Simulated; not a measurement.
# NaBiCs2Cl6, r2SCAN: a self-consistent calculation at fixed positions

Program: an electronic-structure code (development build), plane waves with its own PAW datasets. The cell is strained, with displaced atoms. It was generated, and needn't be a real material.

## Input

Lengths are in Å, energies in eV and positions fractional. Keys for the starting density, mixing and convergence are left out.

```yaml
crystal:
  lattice:
    - [-0.028763, 5.506344, 5.532224]
    - [5.504323, -0.004798, 5.508259]
    - [5.487854, 5.46591, 0.011671]
  atoms:
    - { symbol: Na, position: [0.979878, 0.013413, 0.991197] }
    - { symbol: Bi, position: [0.486213, 0.51794, 0.498086] }
    - { symbol: Cs, position: [0.223702, 0.25434, 0.267613] }
    - { symbol: Cs, position: [0.757552, 0.744206, 0.749182] }
    - { symbol: Cl, position: [0.733651, 0.240894, 0.26845] }
    - { symbol: Cl, position: [0.266343, 0.745752, 0.243224] }
    - { symbol: Cl, position: [0.262391, 0.741247, 0.742227] }
    - { symbol: Cl, position: [0.723355, 0.261362, 0.741059] }
    - { symbol: Cl, position: [0.235836, 0.261588, 0.760274] }
    - { symbol: Cl, position: [0.750729, 0.720091, 0.301774] }
kpoints:
  mp_grid: { grid: [3, 3, 3], shift: [0.5, 0.5, 0.0] }
magnetization:
  spin_polarized: false
scf:
  occupations: { method: fermi_dirac }
  lower_state_search: "off"
hamiltonian:
  pseudopotentials: { kind: paw }
  xc: r2scan
basis:
  ecutwfc: 500
```

## Result

- Free energy: -31791.0981 eV per cell, -3179.1098 eV per atom (its zero depends on the PAW datasets)
- Energy extrapolated to zero smearing: -31791.0981 eV per cell
- Valence electrons: 84
- k-points at the start of the run: 14
- Spin: not polarised

Electrons near each atom are the smooth valence density's integral over a sphere (radii in Å: Na 1.40, Bi 1.40, Cs 1.40, Cl 1.28). The spheres may overlap, only waves up to 11 Å⁻¹ are summed, and the values aren't ionic charges.

| Atom | Electrons |
|---|---|
| Na 1 | 8.20 |
| Bi 2 | 12.60 |
| Cs 3 | 6.66 |
| Cs 4 | 6.67 |
| Cl 5 | 6.21 |
| Cl 6 | 6.23 |
| Cl 7 | 6.24 |
| Cl 8 | 6.24 |
| Cl 9 | 6.21 |
| Cl 10 | 6.24 |

Long-wave Fourier components of the smooth valence density, as the integral over the cell of the density times exp(-iG·r), in electrons:

| h k l | d, Å | Re | Im |
|---|---|---|---|
| 1 0 0 | 6.392 | -5.12 | 0.01 |
| 0 1 0 | 6.355 | -6.88 | 0.49 |
| 1 1 1 | 6.348 | -5.02 | 0.73 |
| 0 0 1 | 6.329 | -7.75 | 0.69 |
| 1 1 0 | 5.514 | 19.0 | -1.01 |
| 0 1 1 | 5.510 | 18.8 | -2.38 |
| 1 0 1 | 5.488 | 18.6 | -0.43 |
| 1 -1 0 | 3.905 | 16.1 | 3.72 |
| 2 1 1 | 3.903 | 16.4 | 3.05 |
| 1 0 -1 | 3.902 | 16.6 | -0.59 |
| 1 2 1 | 3.893 | 16.4 | -1.17 |
| 0 1 -1 | 3.877 | 16.8 | -2.48 |
| 1 1 2 | 3.873 | 15.9 | -2.98 |
| 2 1 0 | 3.334 | -6.05 | 0.34 |

This state isn't known to be the ground state.
